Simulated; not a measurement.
# Ca4H8, PBE: a self-consistent calculation at fixed positions

Program: an electronic-structure code (development build), plane waves with its own PAW datasets. The cell is a known structure type with other elements put in, at an estimated volume. It was generated, and needn't be a real material.

## Input

Lengths are in Å, energies in eV and positions fractional. Keys for the starting density, mixing and convergence are left out.

```yaml
crystal:
  lattice:
    - [7.053631, 0.0, 0.0]
    - [0.0, 6.113211, 0.0]
    - [0.0, 0.0, 3.722296]
  atoms:
    - { symbol: Ca, position: [0.01, 0.24, 0.25] }
    - { symbol: Ca, position: [0.99, 0.76, 0.75] }
    - { symbol: Ca, position: [0.51, 0.26, 0.75] }
    - { symbol: Ca, position: [0.49, 0.74, 0.25] }
    - { symbol: H, position: [0.43, 0.24, 0.25] }
    - { symbol: H, position: [0.57, 0.76, 0.75] }
    - { symbol: H, position: [0.93, 0.26, 0.75] }
    - { symbol: H, position: [0.07, 0.74, 0.25] }
    - { symbol: H, position: [0.742, 0.004, 0.25] }
    - { symbol: H, position: [0.258, 0.996, 0.75] }
    - { symbol: H, position: [0.242, 0.496, 0.75] }
    - { symbol: H, position: [0.758, 0.504, 0.25] }
kpoints:
  mp_grid: { grid: [3, 3, 5], shift: [0.5, 0.0, 0.5] }
magnetization:
  spin_polarized: false
scf:
  occupations: { method: fermi_dirac }
  lower_state_search: "off"
hamiltonian:
  pseudopotentials: { kind: paw }
  xc: pbe
basis:
  ecutwfc: 420
```

## Result

- Free energy: -7397.7025 eV per cell, -616.4752 eV per atom (its zero depends on the PAW datasets)
- Energy extrapolated to zero smearing: -7397.7025 eV per cell
- Valence electrons: 48
- k-points at the start of the run: 12
- Spin: not polarised

Electrons near each atom are the smooth valence density's integral over a sphere (radii in Å: Ca 1.40, H 0.66). The spheres may overlap, only waves up to 11 Å⁻¹ are summed, and the values aren't ionic charges.

| Atom | Electrons |
|---|---|
| Ca 1 | 8.51 |
| Ca 2 | 8.51 |
| Ca 3 | 8.51 |
| Ca 4 | 8.51 |
| H 5 | 0.71 |
| H 6 | 0.71 |
| H 7 | 0.71 |
| H 8 | 0.71 |
| H 9 | 0.61 |
| H 10 | 0.61 |
| H 11 | 0.61 |
| H 12 | 0.61 |

Long-wave Fourier components of the smooth valence density, as its integral over the cell times exp(-iG·r), in electrons:

| h k l | d, Å | Re | Im |
|---|---|---|---|
| 1 1 0 | 4.620 | 1.43 | 0.00 |
| 1 -1 0 | 4.620 | 1.43 | 0.00 |
| 2 0 0 | 3.527 | 23.9 | 0.00 |
| 1 0 1 | 3.292 | 0.38 | 0.00 |
| 1 0 -1 | 3.292 | -0.38 | 0.00 |
| 0 2 0 | 3.057 | -23.0 | 0.00 |
| 2 1 0 | 3.055 | -0.20 | 0.00 |
| 2 -1 0 | 3.055 | 0.20 | 0.00 |
| 1 1 1 | 2.898 | -18.7 | 0.00 |
| 1 1 -1 | 2.898 | 18.7 | 0.00 |
| 1 -1 1 | 2.898 | 18.7 | 0.00 |
| 1 -1 -1 | 2.898 | -18.7 | 0.00 |
| 1 2 0 | 2.805 | -0.18 | 0.00 |
| 1 -2 0 | 2.805 | 0.18 | 0.00 |

This state isn't known to be the ground state.
